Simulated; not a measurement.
# IHg, BLYP: a self-consistent calculation at fixed positions

Program: an electronic-structure code (development build), plane waves with its own PAW datasets. The cell is a known structure type with other elements put in, at an estimated volume. It was generated, and needn't be a real material.

## Input

Lengths are in Å, energies in eV and positions fractional. Keys for the starting density, mixing and convergence are left out.

```yaml
crystal:
  lattice:
    - [4.180704, 0.0, 0.0]
    - [0.0, 4.180704, 0.0]
    - [0.0, 0.0, 4.180704]
  atoms:
    - { symbol: I, position: [0.5, 0.5, 0.5] }
    - { symbol: Hg, position: [0.0, 0.0, 0.0] }
kpoints:
  mp_grid: { grid: [4, 4, 4], shift: [0.0, 0.0, 0.0] }
magnetization:
  spin_polarized: false
scf:
  occupations: { method: fermi_dirac, width: 0.0222 }
  lower_state_search: "off"
hamiltonian:
  pseudopotentials: { kind: paw }
  xc: blyp
basis:
  ecutwfc: 420
```

## Result

- Free energy: -21371.4720 eV per cell, -10685.7360 eV per atom (its zero depends on the PAW datasets)
- Energy extrapolated to zero smearing: -21371.4692 eV per cell
- Valence electrons: 37
- k-points at the start of the run: 10
- Spin: not polarised

Electrons near each atom are the smooth valence density's integral over a sphere (radii in Å: I 1.40, Hg 1.40). The spheres may overlap, only waves up to 11 Å⁻¹ are summed, and the values aren't ionic charges.

| Atom | Electrons |
|---|---|
| I 1 | 14.98 |
| Hg 2 | 18.40 |

Long-wave Fourier components of the smooth valence density, as its integral over the cell times exp(-iG·r), in electrons:

| h k l | d, Å | Re | Im |
|---|---|---|---|
| 0 0 1 | 4.181 | 2.73 | 0.00 |
| 0 1 0 | 4.181 | 2.73 | 0.00 |
| 1 0 0 | 4.181 | 2.73 | 0.00 |
| 0 1 1 | 2.956 | 22.3 | 0.00 |
| 0 1 -1 | 2.956 | 22.3 | 0.00 |
| 1 0 1 | 2.956 | 22.3 | 0.00 |
| 1 0 -1 | 2.956 | 22.3 | 0.00 |
| 1 1 0 | 2.956 | 22.3 | 0.00 |
| 1 -1 0 | 2.956 | 22.3 | 0.00 |
| 1 1 1 | 2.414 | 1.98 | 0.00 |
| 1 1 -1 | 2.414 | 1.98 | 0.00 |
| 1 -1 1 | 2.414 | 1.98 | 0.00 |
| 1 -1 -1 | 2.414 | 1.98 | 0.00 |
| 0 0 2 | 2.090 | 15.2 | 0.00 |

This state isn't known to be the ground state.
